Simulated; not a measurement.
# AlH3, revPBE0: a self-consistent calculation at fixed positions

Program: an electronic-structure code (development build), plane waves with its own PAW datasets. The system is an isolated atom, molecule or cluster in a periodic box.

## Input

Lengths are in Å, energies in eV and positions fractional. Keys for the starting density, mixing and convergence are left out.

```yaml
crystal:
  lattice:
    - [13.572282, 0.0, 0.0]
    - [0.0, 13.686569, 0.0]
    - [0.0, 0.0, 11.963018]
  atoms:
    - { symbol: Al, position: [0.527422951, 0.498870547, 0.513456611] }
    - { symbol: H, position: [0.415971474, 0.506789972, 0.524094334] }
    - { symbol: H, position: [0.584028526, 0.412497983, 0.528072075] }
    - { symbol: H, position: [0.581100334, 0.587502017, 0.471927925] }
kpoints:
  mp_grid: { grid: [1, 1, 1], shift: [0, 0, 0] }
magnetization:
  spin_polarized: false
scf:
  occupations: { method: fermi_dirac }
hamiltonian:
  pseudopotentials: { kind: paw }
  xc: revpbe0
basis:
  ecutwfc: 420
```

## Result

- Free energy: -586.0373 eV per cell, -146.5093 eV per atom (its zero depends on the PAW datasets)
- Valence electrons: 6
- k-points at the start of the run: 1
- Spin: not polarised

Electrons near each atom are the smooth valence density's integral over a sphere (radii in Å: Al 1.40, H 0.66). The spheres may overlap, only waves up to 11 Å⁻¹ are summed, and the values aren't ionic charges.

| Atom | Electrons |
|---|---|
| Al 1 | 2.61 |
| H 2 | 0.72 |
| H 3 | 0.77 |
| H 4 | 0.73 |

Long-wave Fourier components of the smooth valence density, as its integral over the cell times exp(-iG·r), in electrons:

| h k l | d, Å | Re | Im |
|---|---|---|---|
| 0 1 0 | 13.687 | -5.38 | 0.04 |
| 1 0 0 | 13.572 | -5.22 | 0.95 |
| 0 0 1 | 11.963 | -5.66 | 0.35 |
| 1 1 0 | 9.637 | 4.73 | -0.78 |
| 1 -1 0 | 9.637 | 4.65 | -0.70 |
| 0 1 1 | 9.007 | 5.32 | -0.38 |
| 0 1 -1 | 9.007 | 4.85 | 0.29 |
| 1 0 1 | 8.974 | 5.01 | -1.21 |
| 1 0 -1 | 8.974 | 4.86 | -0.59 |
| 1 1 1 | 7.505 | -4.74 | 1.14 |
| 1 1 -1 | 7.505 | -4.19 | 0.34 |
| 1 -1 1 | 7.505 | -4.27 | 0.83 |
| 1 -1 -1 | 7.505 | -4.53 | 0.48 |
| 0 2 0 | 6.843 | 3.82 | -0.08 |

This state isn't known to be the ground state.
